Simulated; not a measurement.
# Pb2Au4Zr2S8, a composed functional: a self-consistent calculation at fixed positions

Program: an electronic-structure code (development build), plane waves with its own PAW datasets. The cell is a known structure type with other elements put in, at an estimated volume, with no exact symmetry. It was generated, and needn't be a real material.

## Input

Lengths are in Å, energies in eV and positions fractional. Keys for the starting density, mixing and convergence are left out.

```yaml
crystal:
  lattice:
    - [0.02390327, 7.89616467, -0.23587259]
    - [7.70686697, -3.92559466, 0.21910431]
    - [2.1223634, 0.18963061, -5.81193752]
  atoms:
    - { symbol: Pb, position: [0.615243, 0.00095, 0.747898] }
    - { symbol: Pb, position: [0.377334, 0.992952, 0.258007] }
    - { symbol: Au, position: [0.627806, 0.502073, 0.759491] }
    - { symbol: Au, position: [0.122011, 0.496412, 0.735883] }
    - { symbol: Au, position: [0.376837, 0.508689, 0.227011] }
    - { symbol: Au, position: [0.869181, 0.494999, 0.274957] }
    - { symbol: Zr, position: [0.124805, 0.998919, 0.744447] }
    - { symbol: Zr, position: [0.883544, 0.997837, 0.243243] }
    - { symbol: S, position: [0.213819, 0.195893, 0.00274] }
    - { symbol: S, position: [0.996799, 0.811937, 0.496325] }
    - { symbol: S, position: [0.803573, 0.802935, 0.014733] }
    - { symbol: S, position: [0.990515, 0.200021, 0.505026] }
    - { symbol: S, position: [0.449208, 0.217147, 0.531037] }
    - { symbol: S, position: [0.230243, 0.788838, 0.975676] }
    - { symbol: S, position: [0.5633, 0.787588, 0.465183] }
    - { symbol: S, position: [0.757839, 0.213113, 0.042371] }
kpoints:
  mp_grid: { grid: [3, 3, 3], shift: [0.5, 0.5, 0.0] }
magnetization:
  spin_polarized: false
scf:
  occupations: { method: methfessel_paxton, width: 0.0855 }
  lower_state_search: "off"
hamiltonian:
  pseudopotentials: { kind: paw }
  xc: { exchange: { rpbe: 0.67, slater: 0.33 }, correlation: pbe }
basis:
  ecutwfc: 420
```

## Result

- Free energy: -91090.7237 eV per cell, -5693.1702 eV per atom (its zero depends on the PAW datasets)
- Energy extrapolated to zero smearing: -91090.7229 eV per cell
- Valence electrons: 176
- k-points at the start of the run: 14
- Spin: not polarised

Electrons near each atom are the smooth valence density's integral over a sphere (radii in Å: Pb 1.40, Au 1.40, Zr 1.40, S 1.32). The spheres may overlap, only waves up to 11 Å⁻¹ are summed, and the values aren't ionic charges.

| Atom | Electrons |
|---|---|
| Pb 1 | 11.96 |
| Pb 2 | 11.99 |
| Au 3 | 17.51 |
| Au 4 | 17.49 |
| Au 5 | 17.50 |
| Au 6 | 17.50 |
| Zr 7 | 10.25 |
| Zr 8 | 10.33 |
| S 9 | 5.36 |
| S 10 | 5.42 |
| S 11 | 5.41 |
| S 12 | 5.30 |
| S 13 | 5.30 |
| S 14 | 5.28 |
| S 15 | 5.31 |
| S 16 | 5.24 |

Long-wave Fourier components of the smooth valence density, as its integral over the cell times exp(-iG·r), in electrons:

| h k l | d, Å | Re | Im |
|---|---|---|---|
| 0 1 0 | 7.285 | -12.4 | 0.72 |
| 1 -1 0 | 6.979 | 1.53 | -0.96 |
| 1 0 0 | 6.891 | 1.35 | 0.89 |
| 0 0 1 | 5.831 | -1.35 | -0.86 |
| 0 1 1 | 5.532 | 1.77 | -0.12 |
| 1 0 1 | 4.999 | -1.36 | -1.65 |
| 1 -1 -1 | 4.723 | 1.47 | 1.53 |
| 1 -1 1 | 4.261 | 2.42 | 1.18 |
| 1 -2 0 | 4.163 | -1.70 | -3.10 |
| 1 1 0 | 4.107 | -1.82 | -2.07 |
| 1 0 -1 | 4.051 | -2.11 | -1.95 |
| 1 1 1 | 3.995 | 3.71 | -0.24 |
| 0 1 -1 | 3.958 | -1.38 | 0.94 |
| 2 -1 0 | 3.942 | 1.34 | 0.07 |

This state isn't known to be the ground state.
